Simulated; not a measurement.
# O8Cr4Au4, PBE +U: a self-consistent calculation at fixed positions

Program: an electronic-structure code (development build), plane waves with its own PAW datasets. The cell is a known structure type with other elements put in, at an estimated volume. It was generated, and needn't be a real material.

## Input

Lengths are in Å, energies in eV and positions fractional. Keys for the starting density, mixing and convergence are left out.

```yaml
crystal:
  lattice:
    - [1.45641582, 2.52258906, 0.0]
    - [-1.45641483, 2.52258906, 11.95076978]
    - [2.91283066, 0.0, 11.95076978]
  atoms:
    - { symbol: O, position: [0.4604, 0.2063, 0.8729] }
    - { symbol: O, position: [0.9604, 0.7063, 0.3729] }
    - { symbol: O, position: [0.21035, 0.12295, 0.45625] }
    - { symbol: O, position: [0.71035, 0.62295, 0.95625] }
    - { symbol: O, position: [0.2896, 0.3771, 0.0437] }
    - { symbol: O, position: [0.7896, 0.8771, 0.5437] }
    - { symbol: O, position: [0.03965, 0.29375, 0.62705] }
    - { symbol: O, position: [0.53965, 0.79375, 0.12705] }
    - { symbol: Cr, position: [0.0, 0.0, 0.0] }
    - { symbol: Cr, position: [0.5, 0.5, 0.5] }
    - { symbol: Cr, position: [0.25, 0.75, 0.75] }
    - { symbol: Cr, position: [0.75, 0.25, 0.25] }
    - { symbol: Au, position: [0.375, 0.2917, 0.9583] }
    - { symbol: Au, position: [0.875, 0.7917, 0.4583] }
    - { symbol: Au, position: [0.12495, 0.20835, 0.54165] }
    - { symbol: Au, position: [0.62495, 0.70835, 0.04165] }
kpoints:
  mp_grid: { grid: [6, 4, 4], shift: [0.5, 0.5, 0.5] }
magnetization:
  spin_polarized: true
scf:
  occupations: { method: methfessel_paxton, width: 0.0371 }
hamiltonian:
  pseudopotentials: { kind: paw }
  xc: pbe
  hubbard:
    projectors: all-electron-ortho-atomic
    sites: [{ species: Cr, l: d, u_eff: 5.36 }]
basis:
  ecutwfc: 420
```

## Result

- Free energy: -70634.6190 eV per cell, -4414.6637 eV per atom (its zero depends on the PAW datasets)
- Energy extrapolated to zero smearing: -70634.6190 eV per cell
- Valence electrons: 180
- k-points at the start of the run: 48
- Spin: collinear
- Total spin moment of the cell: about 0.0 μB

Electrons near each atom are the smooth valence density's integral over a sphere (radii in Å: O 0.95, Cr 1.40, Au 1.40). The spheres may overlap, only waves up to 11 Å⁻¹ are summed, and the values aren't ionic charges. The spin moments are the program's own, from other spheres that don't overlap.

| Atom | Electrons | Spin moment, μB |
|---|---|---|
| O 1 | 5.86 | 0.04 |
| O 2 | 5.86 | 0.04 |
| O 3 | 5.86 | -0.04 |
| O 4 | 5.86 | -0.04 |
| O 5 | 5.86 | -0.04 |
| O 6 | 5.86 | -0.04 |
| O 7 | 5.86 | 0.04 |
| O 8 | 5.86 | 0.04 |
| Cr 9 | 14.63 | -2.42 |
| Cr 10 | 14.63 | -2.42 |
| Cr 11 | 14.63 | 2.42 |
| Cr 12 | 14.63 | 2.42 |
| Au 13 | 18.03 | 0.00 |
| Au 14 | 18.03 | 0.00 |
| Au 15 | 18.03 | 0.00 |
| Au 16 | 18.03 | 0.00 |

Long-wave Fourier components of the smooth valence density, as its integral over the cell times exp(-iG·r), in electrons:

| h k l | d, Å | Re | Im |
|---|---|---|---|
| 0 2 2 | 5.975 | 7.01 | 0.00 |
| 0 4 4 | 2.988 | 69.9 | 0.00 |
| 1 1 0 | 2.523 | -2.28 | 0.00 |
| 1 0 1 | 2.523 | -2.29 | -0.01 |
| 0 1 -1 | 2.523 | -2.31 | 0.01 |
| 1 0 -1 | 2.468 | -45.6 | 0.00 |
| 1 2 1 | 2.468 | 45.6 | 0.00 |
| 1 1 2 | 2.468 | -45.6 | -0.01 |
| 1 -1 0 | 2.468 | 45.6 | 0.01 |
| 0 0 2 | 2.468 | 45.6 | 0.01 |
| 0 2 0 | 2.468 | -45.6 | 0.01 |
| 1 3 2 | 2.324 | 40.4 | 0.00 |
| 1 -1 -2 | 2.324 | 40.4 | 0.00 |
| 1 2 3 | 2.324 | 40.4 | 0.01 |

This state isn't known to be the ground state.
